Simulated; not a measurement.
# O7Zn2V2, PBE: a self-consistent calculation at fixed positions

Program: an electronic-structure code (development build), plane waves with its own PAW datasets. The cell is strained, with displaced atoms. It was generated, and needn't be a real material.

## Input

Lengths are in Å, energies in eV and positions fractional. Keys for the starting density, mixing and convergence are left out.

```yaml
crystal:
  lattice:
    - [3.46896949, 4.28325662, 0.0317915]
    - [3.49276607, -4.30280391, 0.01131745]
    - [1.55481981, -0.01604262, -4.77195179]
  atoms:
    - { symbol: O, position: [0.4139793, 0.41158554, 0.79922043] }
    - { symbol: O, position: [0.56466505, 0.58559629, 0.2118329] }
    - { symbol: O, position: [0.37631455, 0.05491259, 0.2695632] }
    - { symbol: O, position: [0.95509638, 0.64070638, 0.6945511] }
    - { symbol: O, position: [0.65307473, 0.95790131, 0.70604324] }
    - { symbol: O, position: [0.06696289, 0.36731784, 0.28697494] }
    - { symbol: Zn, position: [0.29415209, 0.67136978, 0.48571148] }
    - { symbol: Zn, position: [0.69851044, 0.31715638, 0.50334559] }
    - { symbol: V, position: [0.21043192, 0.20860066, 0.09821478] }
    - { symbol: V, position: [0.76405413, 0.77819534, 0.89127737] }
    - { symbol: O, position: [0.99619527, 0.98591919, 0.01658895] }
kpoints:
  mp_grid: { grid: [4, 4, 4], shift: [0.5, 0.0, 0.0] }
magnetization:
  spin_polarized: false
scf:
  occupations: { method: fermi_dirac }
  lower_state_search: "off"
hamiltonian:
  pseudopotentials: { kind: paw }
  xc: pbe
basis:
  ecutwfc: 420
```

## Result

- Free energy: -16438.6662 eV per cell, -1494.4242 eV per atom (its zero depends on the PAW datasets)
- Energy extrapolated to zero smearing: -16438.6662 eV per cell
- Valence electrons: 92
- k-points at the start of the run: 32
- Spin: not polarised

Electrons near each atom are the smooth valence density's integral over a sphere (radii in Å: O 0.95, Zn 1.40, V 1.40). The spheres may overlap, only waves up to 11 Å⁻¹ are summed, and the values aren't ionic charges.

| Atom | Electrons |
|---|---|
| O 1 | 5.72 |
| O 2 | 5.70 |
| O 3 | 5.78 |
| O 4 | 5.73 |
| O 5 | 5.92 |
| O 6 | 5.80 |
| Zn 7 | 11.38 |
| Zn 8 | 11.17 |
| V 9 | 15.51 |
| V 10 | 15.07 |
| O 11 | 5.80 |

Long-wave Fourier components of the smooth valence density, as the integral over the cell of the density times exp(-iG·r), in electrons:

| h k l | d, Å | Re | Im |
|---|---|---|---|
| 0 1 0 | 5.259 | -5.11 | 0.02 |
| 1 0 0 | 5.239 | -3.51 | -0.52 |
| 0 0 1 | 4.781 | -0.37 | -1.23 |
| 1 -1 0 | 4.293 | 13.8 | 1.54 |
| 0 1 1 | 4.066 | -1.36 | -0.54 |
| 1 0 1 | 4.041 | -9.71 | -0.88 |
| 1 1 0 | 3.316 | -5.32 | 1.84 |
| 1 1 1 | 3.222 | -40.2 | -4.06 |
| 1 -1 -1 | 3.202 | 34.0 | -0.54 |
| 1 -1 1 | 3.187 | 35.4 | 0.46 |
| 1 0 -1 | 3.177 | 25.2 | -1.00 |
| 0 1 -1 | 3.173 | 26.8 | -0.09 |
| 1 -2 0 | 2.631 | 11.3 | -1.59 |
| 0 2 0 | 2.629 | -9.66 | -1.49 |

This state isn't known to be the ground state.
